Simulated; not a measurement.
# ZrK, a composed functional: a self-consistent calculation at fixed positions

Program: an electronic-structure code (development build), plane waves with its own PAW datasets. The cell is a known structure type with other elements put in, at an estimated volume. It was generated, and needn't be a real material.

## Input

Lengths are in Å, energies in eV and positions fractional. Keys for the starting density, mixing and convergence are left out.

```yaml
crystal:
  lattice:
    - [4.42238, 0.0, 0.0]
    - [0.0, 4.42238, 0.0]
    - [0.0, 0.0, 4.42238]
  atoms:
    - { symbol: Zr, position: [0.5, 0.5, 0.5] }
    - { symbol: K, position: [0.0, 0.0, 0.0] }
kpoints:
  mp_grid: { grid: [3, 3, 3], shift: [0, 0, 0] }
magnetization:
  spin_polarized: false
scf:
  occupations: { method: fermi_dirac }
hamiltonian:
  pseudopotentials: { kind: paw }
  xc: { exchange: pbe, correlation: pbe, exx: { coeff: 0.226 } }
basis:
  ecutwfc: 420
```

## Result

The hybrid ran on the mesh above. Its free energy and density were then corrected to a 4×4×4 mesh, by adding the change that a PBE run showed between the two meshes.

- Free energy: -5720.3106 eV per cell, -2860.1553 eV per atom (its zero depends on the PAW datasets)
- Valence electrons: 21
- k-points at the start of the run: 4
- Spin: not polarised

Electrons near each atom are the smooth valence density's integral over a sphere (radii in Å: Zr 1.40, K 1.40). The spheres may overlap, only waves up to 11 Å⁻¹ are summed, and the values aren't ionic charges.

| Atom | Electrons |
|---|---|
| Zr 1 | 9.57 |
| K 2 | 7.86 |

Long-wave Fourier components of the smooth valence density, as its integral over the cell times exp(-iG·r), in electrons:

| h k l | d, Å | Re | Im |
|---|---|---|---|
| 0 0 1 | 4.422 | -1.60 | 0.00 |
| 0 1 0 | 4.422 | -1.60 | 0.00 |
| 1 0 0 | 4.422 | -1.60 | 0.00 |
| 0 1 1 | 3.127 | 11.2 | 0.00 |
| 0 1 -1 | 3.127 | 11.2 | 0.00 |
| 1 0 1 | 3.127 | 11.2 | 0.00 |
| 1 0 -1 | 3.127 | 11.2 | 0.00 |
| 1 1 0 | 3.127 | 11.2 | 0.00 |
| 1 -1 0 | 3.127 | 11.2 | 0.00 |
| 1 1 1 | 2.553 | -0.31 | 0.00 |
| 1 1 -1 | 2.553 | -0.31 | 0.00 |
| 1 -1 1 | 2.553 | -0.31 | 0.00 |
| 1 -1 -1 | 2.553 | -0.31 | 0.00 |
| 0 0 2 | 2.211 | 7.79 | 0.00 |

This state isn't known to be the ground state.
